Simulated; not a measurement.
# O2N4H8C2, r2SCAN: a self-consistent calculation at fixed positions

Program: an electronic-structure code (development build), plane waves with its own PAW datasets. The cell matches entry 1566516 of the Crystallography Open Database, at 1.023 times its volume per atom.

## Input

Lengths are in Å, energies in eV and positions fractional. Keys for the starting density, mixing and convergence are left out.

```yaml
crystal:
  lattice:
    - [5.6208535, 0.0, 0.0]
    - [0.0, 5.6208535, 0.0]
    - [0.0, 0.0, 4.72200063]
  atoms:
    - { symbol: O, position: [0.0, 0.5, 0.59624] }
    - { symbol: O, position: [0.5, 0.0, 0.40376] }
    - { symbol: "N", position: [0.14478, 0.64478, 0.17851] }
    - { symbol: "N", position: [0.64478, 0.85522, 0.82149] }
    - { symbol: "N", position: [0.85522, 0.35522, 0.17851] }
    - { symbol: "N", position: [0.35522, 0.14478, 0.82149] }
    - { symbol: H, position: [0.2546, 0.7546, 0.2852] }
    - { symbol: H, position: [0.7546, 0.7454, 0.7148] }
    - { symbol: H, position: [0.7454, 0.2454, 0.2852] }
    - { symbol: H, position: [0.2454, 0.2546, 0.7148] }
    - { symbol: H, position: [0.1426, 0.6426, 0.9653] }
    - { symbol: H, position: [0.6426, 0.8574, 0.0347] }
    - { symbol: H, position: [0.8574, 0.3574, 0.9653] }
    - { symbol: H, position: [0.3574, 0.1426, 0.0347] }
    - { symbol: C, position: [0.0, 0.5, 0.32826] }
    - { symbol: C, position: [0.5, 0.0, 0.67174] }
kpoints:
  mp_grid: { grid: [3, 3, 4], shift: [0.0, 0.0, 0.5] }
magnetization:
  spin_polarized: false
scf:
  occupations: { method: fermi_dirac }
  lower_state_search: "off"
hamiltonian:
  pseudopotentials: { kind: paw }
  xc: r2scan
basis:
  ecutwfc: 500
```

## Result

- Free energy: -3310.8440 eV per cell, -206.9277 eV per atom (its zero depends on the PAW datasets)
- Energy extrapolated to zero smearing: -3310.8440 eV per cell
- Valence electrons: 48
- k-points at the start of the run: 6
- Spin: not polarised

Electrons near each atom are the smooth valence density's integral over a sphere (radii in Å: O 0.95, N 1.02, H 0.66, C 1.06). The spheres may overlap, only waves up to 11 Å⁻¹ are summed, and the values aren't ionic charges.

| Atom | Electrons |
|---|---|
| O 1 | 5.99 |
| O 2 | 5.99 |
| N 3 | 5.66 |
| N 4 | 5.66 |
| N 5 | 5.66 |
| N 6 | 5.66 |
| H 7 | 0.96 |
| H 8 | 0.96 |
| H 9 | 0.96 |
| H 10 | 0.96 |
| H 11 | 0.96 |
| H 12 | 0.96 |
| H 13 | 0.96 |
| H 14 | 0.96 |
| C 15 | 5.54 |
| C 16 | 5.54 |

Long-wave Fourier components of the smooth valence density, as its integral over the cell times exp(-iG·r), in electrons:

| h k l | d, Å | Re | Im |
|---|---|---|---|
| 0 0 1 | 4.722 | -1.85 | 0.00 |
| 1 1 0 | 3.974 | -22.6 | 0.00 |
| 1 -1 0 | 3.974 | -22.6 | 0.00 |
| 0 1 1 | 3.615 | 0.00 | 6.93 |
| 0 1 -1 | 3.615 | 0.00 | -6.93 |
| 1 0 1 | 3.615 | 0.00 | -6.93 |
| 1 0 -1 | 3.615 | 0.00 | 6.93 |
| 1 1 1 | 3.041 | 6.38 | -9.77 |
| 1 1 -1 | 3.041 | 6.38 | 9.77 |
| 1 -1 1 | 3.041 | 6.38 | 9.77 |
| 1 -1 -1 | 3.041 | 6.38 | -9.77 |
| 0 2 0 | 2.810 | 6.74 | 0.00 |
| 2 0 0 | 2.810 | 6.74 | 0.00 |
| 1 2 0 | 2.514 | -10.5 | 0.00 |

This state isn't known to be the ground state.
